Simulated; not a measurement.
# Br2Cd, a composed functional: a self-consistent calculation at fixed positions

Program: an electronic-structure code (development build), plane waves with its own PAW datasets. The cell is a crystal's, with a point defect. It was generated, and needn't be a real material.

## Input

Lengths are in Å, energies in eV and positions fractional. Keys for the starting density, mixing and convergence are left out.

```yaml
crystal:
  lattice:
    - [2.410922, 4.285623, 0.024359]
    - [-2.457943, 4.312771, -0.049121]
    - [0.118458, -0.023047, 8.00942]
  atoms:
    - { symbol: Br, position: [0.325265, 0.34402, 0.370643] }
    - { symbol: Br, position: [0.681406, 0.633469, 0.897465] }
    - { symbol: Cd, position: [0.639482, 0.637688, 0.513032] }
kpoints:
  mp_grid: { grid: [4, 4, 3], shift: [0.5, 0.5, 0.5] }
magnetization:
  spin_polarized: false
scf:
  occupations: { method: fermi_dirac }
  lower_state_search: "off"
hamiltonian:
  pseudopotentials: { kind: paw }
  xc: { exchange: r2scan, correlation: pbesol }
basis:
  ecutwfc: 500
```

## Result

- Free energy: -13875.9493 eV per cell, -4625.3164 eV per atom (its zero depends on the PAW datasets)
- Energy extrapolated to zero smearing: -13875.9383 eV per cell
- Valence electrons: 34
- k-points at the start of the run: 24
- Spin: not polarised

Electrons near each atom are the smooth valence density's integral over a sphere (radii in Å: Br 1.40, Cd 1.40). The spheres may overlap, only waves up to 11 Å⁻¹ are summed, and the values aren't ionic charges.

| Atom | Electrons |
|---|---|
| Br 1 | 5.99 |
| Br 2 | 5.93 |
| Cd 3 | 18.30 |

Long-wave Fourier components of the smooth valence density, as its integral over the cell times exp(-iG·r), in electrons:

| h k l | d, Å | Re | Im |
|---|---|---|---|
| 0 0 1 | 8.007 | -17.5 | 0.93 |
| 1 1 0 | 4.299 | -6.77 | -15.9 |
| 0 1 0 | 4.255 | -15.9 | 11.7 |
| 1 0 0 | 4.216 | -14.1 | 12.2 |
| 0 0 2 | 4.003 | 16.3 | 5.99 |
| 0 1 -1 | 3.803 | 14.5 | -5.97 |
| 1 1 -1 | 3.796 | -3.38 | 9.32 |
| 1 1 1 | 3.779 | 8.74 | 9.72 |
| 1 0 1 | 3.766 | 3.87 | -6.76 |
| 0 1 1 | 3.714 | 4.15 | -7.67 |
| 1 0 -1 | 3.695 | 15.2 | -5.78 |
| 0 1 -2 | 2.959 | -10.9 | 12.5 |
| 1 1 -2 | 2.938 | -0.34 | -11.7 |
| 1 0 2 | 2.937 | -6.95 | 9.82 |

This state isn't known to be the ground state.
